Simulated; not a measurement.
# Cu2S2, PBE: a self-consistent calculation at fixed positions

Program: an electronic-structure code (development build), plane waves with its own PAW datasets. The cell is a known structure type with other elements put in, at an estimated volume. It was generated, and needn't be a real material.

## Input

Lengths are in Å, energies in eV and positions fractional. Keys for the starting density, mixing and convergence are left out.

```yaml
crystal:
  lattice:
    - [2.76611577, 2.02717711, 0.0]
    - [2.76611577, -2.02717711, 0.0]
    - [1.00027188, 0.0, -5.99026668]
  atoms:
    - { symbol: Cu, position: [0.5, 0.0, 0.0], spin: 1, spin_axis: [1.0, 0.0, 0.0] }
    - { symbol: Cu, position: [0.0, 0.5, 0.5], spin: 1, spin_axis: [1.0, 0.0, 0.0] }
    - { symbol: S, position: [0.416, 0.584, 0.75] }
    - { symbol: S, position: [0.584, 0.416, 0.25] }
kpoints:
  mp_grid: { grid: [6, 6, 3], shift: [0.0, 0.0, 0.0] }
magnetization:
  noncollinear: true
  spin_orbit: false
  spin_spiral: { q: [0.0, 0.0, 0.5] }
scf:
  occupations: { method: fermi_dirac }
hamiltonian:
  pseudopotentials: { kind: paw }
  xc: pbe
basis:
  ecutwfc: 420
```

## Result

- Free energy: -15054.9831 eV per cell, -3763.7458 eV per atom (its zero depends on the PAW datasets)
- Energy extrapolated to zero smearing: -15054.9566 eV per cell
- Valence electrons: 50
- k-points at the start of the run: 34
- Spin: spinor wavefunctions, with every site's spin moment under 0.01 μB

Electrons near each atom are the smooth valence density's integral over a sphere (radii in Å: Cu 1.40, S 1.32). The spheres may overlap, only waves up to 11 Å⁻¹ are summed, and the values aren't ionic charges.

| Atom | Electrons |
|---|---|
| Cu 1 | 18.68 |
| Cu 2 | 18.68 |
| S 3 | 5.37 |
| S 4 | 5.37 |

Long-wave Fourier components of the smooth valence density, as its integral over the cell times exp(-iG·r), in electrons:

| h k l | d, Å | Re | Im |
|---|---|---|---|
| 0 1 0 | 3.254 | -5.10 | 0.00 |
| 1 0 0 | 3.254 | -5.10 | 0.00 |
| 0 0 2 | 2.995 | 23.7 | 0.00 |
| 0 1 1 | 2.985 | 26.4 | 0.00 |
| 1 0 1 | 2.985 | -26.4 | 0.00 |
| 0 1 -1 | 2.749 | 30.1 | 0.00 |
| 1 0 -1 | 2.749 | -30.1 | 0.00 |
| 1 1 0 | 2.728 | -23.4 | 0.00 |
| 0 1 2 | 2.320 | 2.49 | 0.00 |
| 1 0 2 | 2.320 | 2.49 | 0.00 |
| 1 1 2 | 2.206 | -26.8 | 0.00 |
| 0 1 -2 | 2.103 | 1.63 | 0.00 |
| 1 0 -2 | 2.103 | 1.63 | 0.00 |
| 1 -1 0 | 2.027 | -22.2 | 0.00 |

This state isn't known to be the ground state.
